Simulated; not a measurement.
# SrZrO3, r2SCAN: a self-consistent calculation at fixed positions

Program: an electronic-structure code (development build), plane waves with its own PAW datasets. The cell matches entry 1010424 of the Crystallography Open Database, at 1.019 times its volume per atom.

## Input

Lengths are in Å, energies in eV and positions fractional. Keys for the starting density, mixing and convergence are left out.

```yaml
crystal:
  lattice:
    - [4.114952, 0.0, 0.0]
    - [0.0, 4.114952, 0.0]
    - [0.0, 0.0, 4.114952]
  atoms:
    - { symbol: Sr, position: [0.0, 0.0, 0.0] }
    - { symbol: Zr, position: [0.5, 0.5, 0.5] }
    - { symbol: O, position: [0.5, 0.5, 0.0] }
    - { symbol: O, position: [0.0, 0.5, 0.5] }
    - { symbol: O, position: [0.5, 0.0, 0.5] }
kpoints:
  mp_grid: { grid: [5, 5, 5], shift: [0.0, 0.0, 0.0] }
magnetization:
  spin_polarized: false
scf:
  occupations: { method: fermi_dirac, width: 0.0124 }
  lower_state_search: "off"
hamiltonian:
  pseudopotentials: { kind: paw }
  xc: r2scan
basis:
  ecutwfc: 500
```

## Result

- Free energy: -9465.7905 eV per cell, -1893.1581 eV per atom (its zero depends on the PAW datasets)
- Energy extrapolated to zero smearing: -9465.7905 eV per cell
- Valence electrons: 40
- k-points at the start of the run: 10
- Spin: not polarised

Electrons near each atom are the smooth valence density's integral over a sphere (radii in Å: Sr 1.40, Zr 1.40, O 0.95). The spheres may overlap, only waves up to 11 Å⁻¹ are summed, and the values aren't ionic charges.

| Atom | Electrons |
|---|---|
| Sr 1 | 7.96 |
| Zr 2 | 10.63 |
| O 3 | 5.79 |
| O 4 | 5.79 |
| O 5 | 5.79 |

Long-wave Fourier components of the smooth valence density, as its integral over the cell times exp(-iG·r), in electrons:

| h k l | d, Å | Re | Im |
|---|---|---|---|
| 0 0 1 | 4.115 | -6.87 | 0.00 |
| 0 1 0 | 4.115 | -6.87 | 0.00 |
| 1 0 0 | 4.115 | -6.87 | 0.00 |
| 0 1 1 | 2.910 | 5.61 | 0.00 |
| 0 1 -1 | 2.910 | 5.61 | 0.00 |
| 1 0 1 | 2.910 | 5.61 | 0.00 |
| 1 0 -1 | 2.910 | 5.61 | 0.00 |
| 1 1 0 | 2.910 | 5.61 | 0.00 |
| 1 -1 0 | 2.910 | 5.61 | 0.00 |
| 1 1 1 | 2.376 | 10.3 | 0.00 |
| 1 1 -1 | 2.376 | 10.3 | 0.00 |
| 1 -1 1 | 2.376 | 10.3 | 0.00 |
| 1 -1 -1 | 2.376 | 10.3 | 0.00 |
| 0 0 2 | 2.058 | 15.4 | 0.00 |

This state isn't known to be the ground state.
